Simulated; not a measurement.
# LiMg2GaRh2AgAu, a composed functional: a self-consistent calculation at fixed positions

Program: an electronic-structure code (development build), plane waves with its own PAW datasets. The cell is a stack of two films. It was generated, and needn't be a real material.

## Input

Lengths are in Å, energies in eV and positions fractional. Keys for the starting density, mixing and convergence are left out.

```yaml
crystal:
  lattice:
    - [4.459579, 0.163396, -0.011085]
    - [2.371294, 3.912589, 0.031915]
    - [-0.01964, 0.076634, 7.789943]
  atoms:
    - { symbol: Li, position: [0.178529, 0.896705, 0.314677] }
    - { symbol: Mg, position: [0.765705, 0.547639, 0.187626] }
    - { symbol: Mg, position: [0.595421, 0.148568, 0.428369] }
    - { symbol: Ga, position: [0.531539, 0.175624, 0.05718] }
    - { symbol: Rh, position: [0.68109, 0.014379, 0.757254] }
    - { symbol: Rh, position: [0.033394, 0.38822, 0.552534] }
    - { symbol: Ag, position: [0.330781, 0.72564, 0.664647] }
    - { symbol: Au, position: [0.005686, 0.345796, 0.866715] }
kpoints:
  mp_grid: { grid: [5, 5, 3], shift: [0.0, 0.5, 0.5] }
magnetization:
  spin_polarized: false
scf:
  occupations: { method: cold, width: 0.0967 }
  lower_state_search: "off"
hamiltonian:
  pseudopotentials: { kind: paw }
  xc: { exchange: rpbe, correlation: pbe }
basis:
  ecutwfc: 420
```

## Result

- Free energy: -41428.6880 eV per cell, -5178.5860 eV per atom (its zero depends on the PAW datasets)
- Energy extrapolated to zero smearing: -41428.6869 eV per cell
- Valence electrons: 108
- k-points at the start of the run: 38
- Spin: not polarised

Electrons near each atom are the smooth valence density's integral over a sphere (radii in Å: Li 1.40, Mg 1.40, Ga 1.40, Rh 1.40, Ag 1.40, Au 1.40). The spheres may overlap, only waves up to 11 Å⁻¹ are summed, and the values aren't ionic charges.

| Atom | Electrons |
|---|---|
| Li 1 | 2.87 |
| Mg 2 | 9.11 |
| Mg 3 | 9.30 |
| Ga 4 | 12.14 |
| Rh 5 | 16.41 |
| Rh 6 | 16.39 |
| Ag 7 | 18.31 |
| Au 8 | 18.08 |

Long-wave Fourier components of the smooth valence density, as its integral over the cell times exp(-iG·r), in electrons:

| h k l | d, Å | Re | Im |
|---|---|---|---|
| 0 0 1 | 7.789 | -6.10 | 29.8 |
| 1 1 0 | 3.975 | -14.6 | -0.91 |
| 0 0 2 | 3.894 | -5.36 | -10.1 |
| 0 1 0 | 3.823 | -3.71 | -18.3 |
| 1 0 0 | 3.729 | -0.90 | 7.82 |
| 1 1 1 | 3.548 | -4.23 | 1.09 |
| 1 1 -1 | 3.534 | -7.96 | 0.95 |
| 0 1 1 | 3.459 | -0.78 | -5.90 |
| 0 1 -1 | 3.405 | 4.74 | -12.4 |
| 1 0 -1 | 3.383 | -10.9 | 3.03 |
| 1 0 1 | 3.344 | 6.05 | 17.2 |
| 1 1 2 | 2.789 | -11.7 | -1.64 |
| 1 1 -2 | 2.775 | -7.01 | 12.1 |
| 0 1 2 | 2.756 | 9.84 | -12.9 |

This state isn't known to be the ground state.
